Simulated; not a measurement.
# NClSr2, a composed functional: a self-consistent calculation at fixed positions

Program: an electronic-structure code (development build), plane waves with its own PAW datasets. The cell matches entry 1528370 of the Crystallography Open Database, at 1.021 times its volume per atom.

## Input

Lengths are in Å, energies in eV and positions fractional. Keys for the starting density, mixing and convergence are left out.

```yaml
crystal:
  lattice:
    - [1.957941, 3.391247, 0.0]
    - [-1.957941, 3.391247, 0.0]
    - [0.0, -2.260831, 7.014772]
  atoms:
    - { symbol: "N", position: [0.5, 0.5, 0.5] }
    - { symbol: Cl, position: [0.0, 0.0, 0.0] }
    - { symbol: Sr, position: [0.2308, 0.2308, 0.6924] }
    - { symbol: Sr, position: [0.7692, 0.7692, 0.3076] }
kpoints:
  mp_grid: { grid: [3, 3, 2], shift: [0, 0, 0] }
magnetization:
  spin_polarized: false
scf:
  occupations: { method: fermi_dirac }
hamiltonian:
  pseudopotentials: { kind: paw }
  xc: { preset: r2scan0, exx: 0.313 }
basis:
  ecutwfc: 500
```

## Result

The hybrid ran on the mesh above. Its free energy and density were then corrected to a 5×5×3 mesh, by adding the change that an r2SCAN run showed between the two meshes.

- Free energy: -8583.9688 eV per cell, -2145.9922 eV per atom (its zero depends on the PAW datasets)
- Valence electrons: 32
- k-points at the start of the run: 8
- Spin: not polarised

Electrons near each atom are the smooth valence density's integral over a sphere (radii in Å: N 1.02, Cl 1.28, Sr 1.40). The spheres may overlap, only waves up to 11 Å⁻¹ are summed, and the values aren't ionic charges.

| Atom | Electrons |
|---|---|
| N 1 | 4.73 |
| Cl 2 | 6.28 |
| Sr 3 | 8.09 |
| Sr 4 | 8.09 |

Long-wave Fourier components of the smooth valence density, as its integral over the cell times exp(-iG·r), in electrons:

| h k l | d, Å | Re | Im |
|---|---|---|---|
| 0 0 1 | 7.015 | -4.74 | 0.00 |
| 0 0 2 | 3.507 | 0.18 | 0.00 |
| 0 1 0 | 3.348 | 1.34 | 0.00 |
| 1 0 0 | 3.348 | 1.34 | 0.00 |
| 1 1 -1 | 3.348 | 1.34 | 0.00 |
| 0 1 -1 | 3.228 | -2.06 | 0.00 |
| 1 0 -1 | 3.228 | -2.06 | 0.00 |
| 1 1 0 | 3.228 | -2.06 | 0.00 |
| 0 1 1 | 2.850 | 14.5 | 0.00 |
| 1 0 1 | 2.850 | 14.5 | 0.00 |
| 1 1 -2 | 2.850 | 14.5 | 0.00 |
| 0 1 -2 | 2.641 | 4.23 | 0.00 |
| 1 0 -2 | 2.641 | 4.23 | 0.00 |
| 1 1 1 | 2.641 | 4.23 | 0.00 |

This state isn't known to be the ground state.
